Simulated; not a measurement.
# Cu2O8N3, a composed functional: a self-consistent calculation at fixed positions

Program: an electronic-structure code (development build), plane waves with its own PAW datasets. The cell is a known structure type with other elements put in, at an estimated volume. It was generated, and needn't be a real material.

## Input

Lengths are in Å, energies in eV and positions fractional. Keys for the starting density, mixing and convergence are left out.

```yaml
crystal:
  lattice:
    - [4.6996014, 2.73153722, 0.0]
    - [4.6996014, -2.73153722, 0.0]
    - [1.09957623, 0.0, -4.63345304]
  atoms:
    - { symbol: Cu, position: [0.2803, 0.2803, 0.5693] }
    - { symbol: Cu, position: [0.7197, 0.7197, 0.4307] }
    - { symbol: O, position: [0.346, 0.8916, 0.6335] }
    - { symbol: O, position: [0.1084, 0.654, 0.3665] }
    - { symbol: O, position: [0.654, 0.1084, 0.3665] }
    - { symbol: O, position: [0.8916, 0.346, 0.6335] }
    - { symbol: O, position: [0.1021, 0.1021, 0.1366] }
    - { symbol: O, position: [0.8979, 0.8979, 0.8634] }
    - { symbol: O, position: [0.3964, 0.3964, 0.8887] }
    - { symbol: O, position: [0.6036, 0.6036, 0.1113] }
    - { symbol: "N", position: [0.2589, 0.7411, 0.0] }
    - { symbol: "N", position: [0.7411, 0.2589, 0.0] }
    - { symbol: "N", position: [0.0, 0.0, 0.5] }
kpoints:
  mp_grid: { grid: [4, 4, 4], shift: [0.0, 0.0, 0.0] }
magnetization:
  spin_polarized: false
scf:
  occupations: { method: fermi_dirac }
  lower_state_search: "off"
hamiltonian:
  pseudopotentials: { kind: paw }
  xc: { exchange: { pbe: 0.78, b88: 0.22 }, correlation: pbesol }
basis:
  ecutwfc: 420
```

## Result

- Free energy: -18937.1336 eV per cell, -1456.7026 eV per atom (its zero depends on the PAW datasets)
- Energy extrapolated to zero smearing: -18936.9759 eV per cell
- Valence electrons: 101
- k-points at the start of the run: 24
- Spin: not polarised

Electrons near each atom are the smooth valence density's integral over a sphere (radii in Å: Cu 1.40, O 0.95, N 1.02). The spheres may overlap, only waves up to 11 Å⁻¹ are summed, and the values aren't ionic charges.

| Atom | Electrons |
|---|---|
| Cu 1 | 19.27 |
| Cu 2 | 19.27 |
| O 3 | 5.52 |
| O 4 | 5.52 |
| O 5 | 5.52 |
| O 6 | 5.52 |
| O 7 | 5.38 |
| O 8 | 5.38 |
| O 9 | 5.43 |
| O 10 | 5.43 |
| N 11 | 4.33 |
| N 12 | 4.33 |
| N 13 | 4.37 |

Long-wave Fourier components of the smooth valence density, as its integral over the cell times exp(-iG·r), in electrons:

| h k l | d, Å | Re | Im |
|---|---|---|---|
| 0 1 0 | 4.690 | -0.54 | 0.00 |
| 1 0 0 | 4.690 | -0.54 | 0.00 |
| 0 0 1 | 4.633 | -25.2 | 0.00 |
| 1 1 0 | 4.573 | -11.6 | 0.00 |
| 1 1 1 | 3.711 | 28.9 | 0.00 |
| 0 1 1 | 3.510 | 12.8 | 0.00 |
| 1 0 1 | 3.510 | 12.8 | 0.00 |
| 0 1 -1 | 3.117 | -13.2 | 0.00 |
| 1 0 -1 | 3.117 | -13.2 | 0.00 |
| 1 1 -1 | 2.933 | 32.5 | 0.00 |
| 1 -1 0 | 2.732 | 25.5 | 0.00 |
| 1 2 0 | 2.662 | 15.9 | 0.00 |
| 2 1 0 | 2.662 | 15.9 | 0.00 |
| 1 2 1 | 2.540 | -23.4 | 0.00 |

This state isn't known to be the ground state.
